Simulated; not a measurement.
# Pt8U4, r2SCAN: a self-consistent calculation at fixed positions

Program: an electronic-structure code (development build), plane waves with its own PAW datasets. The cell matches entry 2310212 of the Crystallography Open Database, at 1.047 times its volume per atom.

## Input

Lengths are in Å, energies in eV and positions fractional. Keys for the starting density, mixing and convergence are left out.

```yaml
crystal:
  lattice:
    - [-5.68660697, -4.91485316, 2.09185899]
    - [0.0, 0.0, 4.18371798]
    - [-5.68660697, 4.91485316, 2.09185899]
  atoms:
    - { symbol: Pt, position: [0.495, 0.125, 0.255] }
    - { symbol: Pt, position: [0.995, 0.625, 0.755] }
    - { symbol: Pt, position: [0.005, 0.375, 0.245] }
    - { symbol: Pt, position: [0.505, 0.875, 0.745] }
    - { symbol: Pt, position: [0.0, 0.0, 0.0] }
    - { symbol: Pt, position: [0.5, 0.5, 0.5] }
    - { symbol: Pt, position: [0.25, 0.75, 0.25] }
    - { symbol: Pt, position: [0.75, 0.25, 0.75] }
    - { symbol: U, position: [0.205, 0.125, 0.545] }
    - { symbol: U, position: [0.705, 0.625, 0.045] }
    - { symbol: U, position: [0.295, 0.375, 0.955] }
    - { symbol: U, position: [0.795, 0.875, 0.455] }
kpoints:
  mp_grid: { grid: [3, 5, 3], shift: [0.5, 0.5, 0.5] }
magnetization:
  spin_polarized: true
scf:
  occupations: { method: gaussian, width: 0.0126 }
hamiltonian:
  pseudopotentials: { kind: paw }
  xc: r2scan
basis:
  ecutwfc: 500
```

## Result

- Free energy: -156701.3749 eV per cell, -13058.4479 eV per atom (its zero depends on the PAW datasets)
- Energy extrapolated to zero smearing: -156701.3747 eV per cell
- Valence electrons: 200
- k-points at the start of the run: 23 (the crystal's symmetry wasn't imposed)
- Spin: collinear
- Total spin moment of the cell: about -0.2 μB

Electrons near each atom are the smooth valence density's integral over a sphere (radii in Å: Pt 1.40, U 1.40). The spheres may overlap, only waves up to 11 Å⁻¹ are summed, and the values aren't ionic charges. The spin moments are the program's own, from other spheres that don't overlap.

| Atom | Electrons | Spin moment, μB |
|---|---|---|
| Pt 1 | 17.27 | 0.01 |
| Pt 2 | 17.27 | 0.01 |
| Pt 3 | 17.27 | -0.04 |
| Pt 4 | 17.27 | -0.03 |
| Pt 5 | 17.12 | -0.01 |
| Pt 6 | 17.12 | -0.01 |
| Pt 7 | 17.12 | -0.01 |
| Pt 8 | 17.12 | -0.02 |
| U 9 | 10.94 | -1.97 |
| U 10 | 10.94 | -1.96 |
| U 11 | 10.93 | 1.91 |
| U 12 | 10.93 | 1.92 |

Long-wave Fourier components of the smooth valence density, as the integral over the cell of the density times exp(-iG·r), in electrons:

| h k l | d, Å | Re | Im |
|---|---|---|---|
| 1 0 -1 | 4.915 | 42.3 | 0.00 |
| 0 1 1 | 3.849 | -0.49 | 0.01 |
| 1 1 0 | 3.849 | -0.49 | 0.00 |
| 0 0 2 | 3.719 | -26.5 | -0.01 |
| 2 0 0 | 3.719 | 26.6 | 0.00 |
| 0 1 -1 | 3.188 | 10.5 | 0.00 |
| 1 1 2 | 3.188 | 10.5 | 0.00 |
| 1 -1 0 | 3.188 | -10.5 | 0.00 |
| 2 1 1 | 3.188 | -10.5 | -0.01 |
| 2 0 2 | 2.843 | -19.8 | 0.00 |
| 1 -1 -2 | 2.580 | 77.2 | 0.00 |
| 2 1 -1 | 2.580 | 77.2 | 0.00 |
| 1 0 3 | 2.461 | 40.8 | 0.01 |
| 3 0 1 | 2.461 | 40.8 | -0.01 |

A later search on this cell and these settings reached a state 1.0 meV per atom lower, so the state above isn't the ground state. An open f shell has many self-consistent states, and a run often ends in a higher one.
